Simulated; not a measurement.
# TbO2, PBE +U with spin-orbit coupling: a self-consistent calculation at fixed positions

Program: an electronic-structure code (development build), plane waves with its own PAW datasets. The cell is a known structure type with other elements put in, at an estimated volume. It was generated, and needn't be a real material.

## Input

Lengths are in Å, energies in eV and positions fractional. Keys for the starting density, mixing and convergence are left out.

```yaml
crystal:
  lattice:
    - [0.0, 2.58360622, 2.58360622]
    - [2.58360622, 0.0, 2.58360622]
    - [2.58360622, 2.58360622, 0.0]
  atoms:
    - { symbol: Tb, position: [0.0, 0.0, 0.0] }
    - { symbol: O, position: [0.25, 0.25, 0.25] }
    - { symbol: O, position: [0.75, 0.75, 0.75] }
kpoints:
  mp_grid: { grid: [6, 6, 6], shift: [0.0, 0.0, 0.0] }
magnetization:
  noncollinear: true
  spin_orbit: true
scf:
  occupations: { method: fermi_dirac }
hamiltonian:
  pseudopotentials: { kind: paw_fr }
  xc: pbe
  hubbard:
    projectors: all-electron-ortho-atomic
    sites: [{ species: Tb, l: f, u_eff: 4.25 }]
basis:
  ecutwfc: 420
```

## Result

- Free energy: -11086.7150 eV per cell, -3695.5717 eV per atom (its zero depends on the PAW datasets)
- Energy extrapolated to zero smearing: -11086.6531 eV per cell
- Valence electrons: 31
- k-points at the start of the run: 112 (the crystal's symmetry wasn't imposed)
- Spin: spinor wavefunctions, with every site's spin moment under 0.01 μB

Electrons near each atom are the smooth valence density's integral over a sphere (radii in Å: Tb 1.40, O 0.95). The spheres may overlap, only waves up to 11 Å⁻¹ are summed, and the values aren't ionic charges.

| Atom | Electrons |
|---|---|
| Tb 1 | 17.17 |
| O 2 | 5.70 |
| O 3 | 5.70 |

Eigenvalues of the Hubbard occupation matrices (spin and orbital together):

- Tb 1 4f: 0.02 0.02 0.03 0.03 0.07 0.07 0.94 0.94 0.99 0.99 0.99 0.99 0.99 0.99

Long-wave Fourier components of the smooth valence density, as its integral over the cell times exp(-iG·r), in electrons:

| h k l | d, Å | Re | Im |
|---|---|---|---|
| 0 1 0 | 2.983 | 11.5 | 0.00 |
| 1 0 0 | 2.983 | 11.5 | 0.00 |
| 1 1 1 | 2.983 | 11.5 | 0.00 |
| 0 0 1 | 2.983 | 11.5 | 0.00 |
| 0 1 1 | 2.584 | 2.07 | 0.00 |
| 1 0 1 | 2.584 | 2.07 | 0.00 |
| 1 1 0 | 2.584 | 2.07 | 0.00 |
| 0 1 -1 | 1.827 | 11.9 | 0.00 |
| 1 0 -1 | 1.827 | 11.9 | 0.00 |
| 1 1 2 | 1.827 | 11.9 | 0.00 |
| 1 2 1 | 1.827 | 11.9 | 0.00 |
| 1 -1 0 | 1.827 | 11.9 | 0.00 |
| 2 1 1 | 1.827 | 11.9 | 0.00 |
| 0 2 1 | 1.558 | 4.94 | 0.00 |

A later search on this cell and these settings reached a state 1831 meV per atom lower, so the state above isn't the ground state. An open f shell has many self-consistent states, and a run often ends in a higher one.
